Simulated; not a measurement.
# Ge4Fe4Dy2, a composed functional: a self-consistent calculation at fixed positions

Program: an electronic-structure code (development build), plane waves with its own PAW datasets. The cell is disordered. It was generated, and needn't be a real material.

## Input

Lengths are in Å, energies in eV and positions fractional. Keys for the starting density, mixing and convergence are left out.

```yaml
crystal:
  lattice:
    - [5.440373, 1.024942, -0.879472]
    - [0.514282, 5.5246, 0.502236]
    - [-0.097068, -0.378404, 5.676133]
  atoms:
    - { symbol: Ge, position: [0.895207, 0.781701, 0.167738] }
    - { symbol: Ge, position: [0.894319, 0.946645, 0.646739] }
    - { symbol: Ge, position: [0.321936, 0.791175, 0.654381] }
    - { symbol: Ge, position: [0.597427, 0.56551, 0.059661] }
    - { symbol: Fe, position: [0.411439, 0.422813, 0.443824] }
    - { symbol: Fe, position: [0.142441, 0.580665, 0.901816] }
    - { symbol: Fe, position: [0.900061, 0.532535, 0.511717] }
    - { symbol: Fe, position: [0.522842, 0.869472, 0.342284] }
    - { symbol: Dy, position: [0.049942, 0.203312, 0.168543] }
    - { symbol: Dy, position: [0.514122, 0.138392, 0.887783] }
kpoints:
  mp_grid: { grid: [4, 4, 3], shift: [0.0, 0.5, 0.5] }
magnetization:
  spin_polarized: false
scf:
  occupations: { method: fermi_dirac, width: 0.0229 }
  lower_state_search: "off"
hamiltonian:
  pseudopotentials: { kind: paw }
  xc: { exchange: { pbe: 0.75, b88: 0.25 }, correlation: lyp }
basis:
  ecutwfc: 420
```

## Result

- Free energy: -56317.0648 eV per cell, -5631.7065 eV per atom (its zero depends on the PAW datasets)
- Energy extrapolated to zero smearing: -56317.0212 eV per cell
- Valence electrons: 160
- k-points at the start of the run: 24
- Spin: not polarised

Electrons near each atom are the smooth valence density's integral over a sphere (radii in Å: Ge 1.40, Fe 1.40, Dy 1.40). The spheres may overlap, only waves up to 11 Å⁻¹ are summed, and the values aren't ionic charges.

| Atom | Electrons |
|---|---|
| Ge 1 | 13.49 |
| Ge 2 | 13.21 |
| Ge 3 | 13.43 |
| Ge 4 | 13.40 |
| Fe 5 | 15.43 |
| Fe 6 | 16.00 |
| Fe 7 | 15.73 |
| Fe 8 | 15.93 |
| Dy 9 | 18.14 |
| Dy 10 | 18.20 |

Long-wave Fourier components of the smooth valence density, as its integral over the cell times exp(-iG·r), in electrons:

| h k l | d, Å | Re | Im |
|---|---|---|---|
| 0 0 1 | 5.576 | 0.52 | -6.72 |
| 0 1 0 | 5.370 | -7.72 | 17.2 |
| 1 0 0 | 5.311 | -2.62 | -0.92 |
| 1 1 0 | 4.406 | -11.9 | 10.9 |
| 1 0 -1 | 4.293 | -8.30 | 2.64 |
| 0 1 1 | 4.019 | -1.19 | -7.60 |
| 0 1 -1 | 3.733 | 6.03 | -15.0 |
| 1 1 -1 | 3.646 | 23.8 | -6.11 |
| 1 0 1 | 3.514 | 12.8 | -3.64 |
| 1 -1 0 | 3.357 | 1.20 | 4.70 |
| 1 1 1 | 3.295 | -27.0 | 17.7 |
| 1 -1 -1 | 3.121 | -10.4 | 24.8 |
| 0 0 2 | 2.788 | 10.3 | -4.45 |
| 1 2 0 | 2.702 | -3.00 | -0.47 |

This state isn't known to be the ground state.
